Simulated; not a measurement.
# Dy4Sb8Ag4, PBE: a self-consistent calculation at fixed positions

Program: an electronic-structure code (development build), plane waves with its own PAW datasets. The cell is a slab in vacuum. It was generated, and needn't be a real material.

## Input

Lengths are in Å, energies in eV and positions fractional. Keys for the starting density, mixing and convergence are left out.

```yaml
crystal:
  lattice:
    - [4.356029, 0.0, 0.0]
    - [0.019199, -4.332958, 0.0]
    - [0.0, 0.0, 30.953008]
  atoms:
    - { symbol: Dy, position: [0.25987, 0.235877, 0.308188] }
    - { symbol: Dy, position: [0.273365, 0.261312, 0.648073] }
    - { symbol: Dy, position: [0.735642, 0.754464, 0.130631] }
    - { symbol: Dy, position: [0.759322, 0.806381, 0.474091] }
    - { symbol: Sb, position: [0.191774, 0.222112, 0.144339] }
    - { symbol: Sb, position: [0.263101, 0.218583, 0.491748] }
    - { symbol: Sb, position: [0.817671, 0.800557, 0.280519] }
    - { symbol: Sb, position: [0.761675, 0.729111, 0.615384] }
    - { symbol: Ag, position: [0.213125, 0.737912, 0.208156] }
    - { symbol: Ag, position: [0.267672, 0.73846, 0.556289] }
    - { symbol: Ag, position: [0.784173, 0.27453, 0.208447] }
    - { symbol: Ag, position: [0.778807, 0.248229, 0.557033] }
    - { symbol: Sb, position: [0.227059, 0.793733, 0.032173] }
    - { symbol: Sb, position: [0.284233, 0.717369, 0.387287] }
    - { symbol: Sb, position: [0.80047, 0.279674, 0.041312] }
    - { symbol: Sb, position: [0.730974, 0.261313, 0.386102] }
kpoints:
  mp_grid: { grid: [4, 4, 1], shift: [0.5, 0.5, 0.0] }
magnetization:
  spin_polarized: false
scf:
  occupations: { method: fermi_dirac }
  lower_state_search: "off"
hamiltonian:
  pseudopotentials: { kind: paw }
  xc: pbe
basis:
  ecutwfc: 420
```

## Result

- Free energy: -124651.7119 eV per cell, -7790.7320 eV per atom (its zero depends on the PAW datasets)
- Energy extrapolated to zero smearing: -124650.1110 eV per cell
- Valence electrons: 276
- k-points at the start of the run: 8
- Spin: not polarised

Electrons near each atom are the smooth valence density's integral over a sphere (radii in Å: Dy 1.40, Sb 1.40, Ag 1.40). The spheres may overlap, only waves up to 11 Å⁻¹ are summed, and the values aren't ionic charges.

| Atom | Electrons |
|---|---|
| Dy 1 | 17.92 |
| Dy 2 | 17.85 |
| Dy 3 | 17.90 |
| Dy 4 | 17.93 |
| Sb 5 | 13.23 |
| Sb 6 | 13.23 |
| Sb 7 | 13.16 |
| Sb 8 | 13.24 |
| Ag 9 | 18.07 |
| Ag 10 | 18.08 |
| Ag 11 | 18.07 |
| Ag 12 | 18.09 |
| Sb 13 | 13.02 |
| Sb 14 | 13.12 |
| Sb 15 | 13.03 |
| Sb 16 | 13.14 |

Long-wave Fourier components of the smooth valence density, as the integral over the cell of the density times exp(-iG·r), in electrons:

| h k l | d, Å | Re | Im |
|---|---|---|---|
| 0 0 1 | 30.953 | -64.0 | -87.4 |
| 0 0 2 | 15.476 | 22.7 | -67.8 |
| 0 0 3 | 10.318 | -14.5 | 25.9 |
| 0 0 4 | 7.738 | -6.00 | -16.2 |
| 0 0 5 | 6.191 | 22.4 | -3.78 |
| 0 0 6 | 5.159 | 22.3 | -15.9 |
| 0 0 7 | 4.422 | -4.54 | -18.5 |
| 1 0 0 | 4.356 | 14.3 | -0.35 |
| 0 1 0 | 4.333 | 5.81 | -1.33 |
| 1 0 1 | 4.314 | 16.3 | -8.50 |
| 1 0 -1 | 4.314 | 4.39 | 16.0 |
| 0 1 1 | 4.291 | 2.45 | 0.30 |
| 0 1 -1 | 4.291 | -6.80 | 9.28 |
| 1 0 2 | 4.193 | 0.16 | 0.98 |

This state isn't known to be the ground state. Spin polarisation was switched off, and a magnetic state may lie much lower.
